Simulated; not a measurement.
# Si2Os3Lu, PBE: a self-consistent calculation at fixed positions

Program: an electronic-structure code (development build), plane waves with its own PAW datasets. The cell is a known structure type with other elements put in, then strained and with its atoms displaced. It was generated, and needn't be a real material.

## Input

Lengths are in Å, energies in eV and positions fractional. Keys for the starting density, mixing and convergence are left out.

```yaml
crystal:
  lattice:
    - [5.81426, -0.020926, -0.05661]
    - [-2.925253, 5.047851, -0.087346]
    - [-0.031797, -0.075009, 3.255592]
  atoms:
    - { symbol: Si, position: [0.332383, 0.668313, 0.961259] }
    - { symbol: Si, position: [0.651052, 0.324359, 0.984412] }
    - { symbol: Os, position: [0.494479, 0.029209, 0.562804] }
    - { symbol: Os, position: [0.484862, 0.465628, 0.533471] }
    - { symbol: Os, position: [0.975182, 0.490857, 0.446905] }
    - { symbol: Lu, position: [0.978405, 0.055116, 0.894267] }
kpoints:
  mp_grid: { grid: [4, 4, 6], shift: [0.5, 0.5, 0.5] }
magnetization:
  spin_polarized: false
scf:
  occupations: { method: gaussian, width: 0.2559 }
  lower_state_search: "off"
hamiltonian:
  pseudopotentials: { kind: paw }
  xc: pbe
basis:
  ecutwfc: 420
```

## Result

- Free energy: -50156.0625 eV per cell, -8359.3438 eV per atom (its zero depends on the PAW datasets)
- Energy extrapolated to zero smearing: -50156.0107 eV per cell
- Valence electrons: 81
- k-points at the start of the run: 48
- Spin: not polarised

Electrons near each atom are the smooth valence density's integral over a sphere (radii in Å: Si 1.40, Os 1.40, Lu 1.40). The spheres may overlap, only waves up to 11 Å⁻¹ are summed, and the values aren't ionic charges.

| Atom | Electrons |
|---|---|
| Si 1 | 4.32 |
| Si 2 | 5.86 |
| Os 3 | 15.52 |
| Os 4 | 15.38 |
| Os 5 | 15.26 |
| Lu 6 | 22.87 |

Long-wave Fourier components of the smooth valence density, as its integral over the cell times exp(-iG·r), in electrons:

| h k l | d, Å | Re | Im |
|---|---|---|---|
| 1 -1 0 | 5.051 | 3.70 | 4.17 |
| 0 1 0 | 5.033 | 4.82 | -13.3 |
| 1 0 0 | 5.017 | 5.34 | 3.12 |
| 0 0 1 | 3.252 | -11.2 | 14.4 |
| 1 -2 0 | 2.916 | 5.56 | 12.3 |
| 2 -1 0 | 2.907 | 6.77 | 10.1 |
| 1 1 0 | 2.896 | 9.33 | -1.24 |
| 0 1 -1 | 2.791 | 15.5 | -14.5 |
| 1 0 -1 | 2.780 | 20.4 | -0.42 |
| 1 -1 1 | 2.742 | 13.5 | 19.3 |
| 1 -1 -1 | 2.727 | 21.7 | -0.81 |
| 1 0 1 | 2.681 | 18.8 | 3.60 |
| 0 1 1 | 2.676 | 23.1 | 12.4 |
| 2 -2 0 | 2.526 | 29.2 | 15.4 |

This state isn't known to be the ground state.
